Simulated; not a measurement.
# Cr2F6, r2SCAN: a self-consistent calculation at fixed positions

Program: an electronic-structure code (development build), plane waves with its own PAW datasets. The cell is a known structure type with other elements put in, at an estimated volume. It was generated, and needn't be a real material.

## Input

Lengths are in Å, energies in eV and positions fractional. Keys for the starting density, mixing and convergence are left out.

```yaml
crystal:
  lattice:
    - [2.278225, -1.614858, -4.100862]
    - [0.0, 2.792509, -4.100862]
    - [3.124048, 1.614858, 4.100862]
  atoms:
    - { symbol: Cr, position: [0.0, 0.0, 0.0], spin: 3.0 }
    - { symbol: Cr, position: [0.5, 0.5, 0.5], spin: 3.0 }
    - { symbol: F, position: [0.9, 0.6, 0.75], spin: 0.0 }
    - { symbol: F, position: [0.25, 0.9, 0.75], spin: 0.0 }
    - { symbol: F, position: [0.6, 0.25, 0.75], spin: 0.0 }
    - { symbol: F, position: [0.1, 0.4, 0.25], spin: 0.0 }
    - { symbol: F, position: [0.75, 0.1, 0.25], spin: 0.0 }
    - { symbol: F, position: [0.4, 0.75, 0.25], spin: 0.0 }
kpoints:
  mp_grid: { grid: [5, 5, 4], shift: [0.0, 0.0, 0.5] }
magnetization:
  spin_polarized: true
  magnetic_field: 12.39
scf:
  occupations: { method: methfessel_paxton, width: 0.0213 }
hamiltonian:
  pseudopotentials: { kind: paw }
  xc: r2scan
basis:
  ecutwfc: 500
```

## Result

- Free energy: -11630.9597 eV per cell, -1453.8700 eV per atom (its zero depends on the PAW datasets)
- Energy extrapolated to zero smearing: -11630.9597 eV per cell
- Valence electrons: 70
- k-points at the start of the run: 30
- Spin: collinear
- Total spin moment of the cell: about 6.0 μB

Electrons near each atom are the smooth valence density's integral over a sphere (radii in Å: Cr 1.40, F 0.96). The spheres may overlap, only waves up to 11 Å⁻¹ are summed, and the values aren't ionic charges. The spin moments are the program's own, from other spheres that don't overlap.

| Atom | Electrons | Spin moment, μB |
|---|---|---|
| Cr 1 | 13.56 | 2.49 |
| Cr 2 | 13.56 | 2.49 |
| F 3 | 6.74 | 0.02 |
| F 4 | 6.74 | 0.02 |
| F 5 | 6.74 | 0.02 |
| F 6 | 6.74 | 0.02 |
| F 7 | 6.74 | 0.02 |
| F 8 | 6.74 | 0.02 |

Long-wave Fourier components of the smooth valence density, as its integral over the cell times exp(-iG·r), in electrons:

| h k l | d, Å | Re | Im |
|---|---|---|---|
| 0 1 -1 | 3.643 | 22.3 | 0.00 |
| 1 0 -1 | 3.643 | 22.3 | 0.00 |
| 1 1 0 | 3.643 | 22.3 | 0.00 |
| 0 1 1 | 2.683 | 15.2 | 0.00 |
| 1 0 1 | 2.683 | 15.2 | 0.00 |
| 1 1 -2 | 2.683 | 15.2 | 0.00 |
| 1 2 -1 | 2.481 | 1.70 | 0.00 |
| 1 -1 0 | 2.481 | 1.70 | 0.00 |
| 2 1 -1 | 2.481 | 1.70 | 0.00 |
| 0 0 2 | 2.290 | -12.2 | 0.00 |
| 1 2 0 | 2.181 | 22.4 | 0.00 |
| 1 2 -2 | 2.181 | -22.4 | 0.00 |
| 1 -1 1 | 2.181 | 22.4 | 0.00 |
| 1 -1 -1 | 2.181 | -22.4 | 0.00 |

This state isn't known to be the ground state.
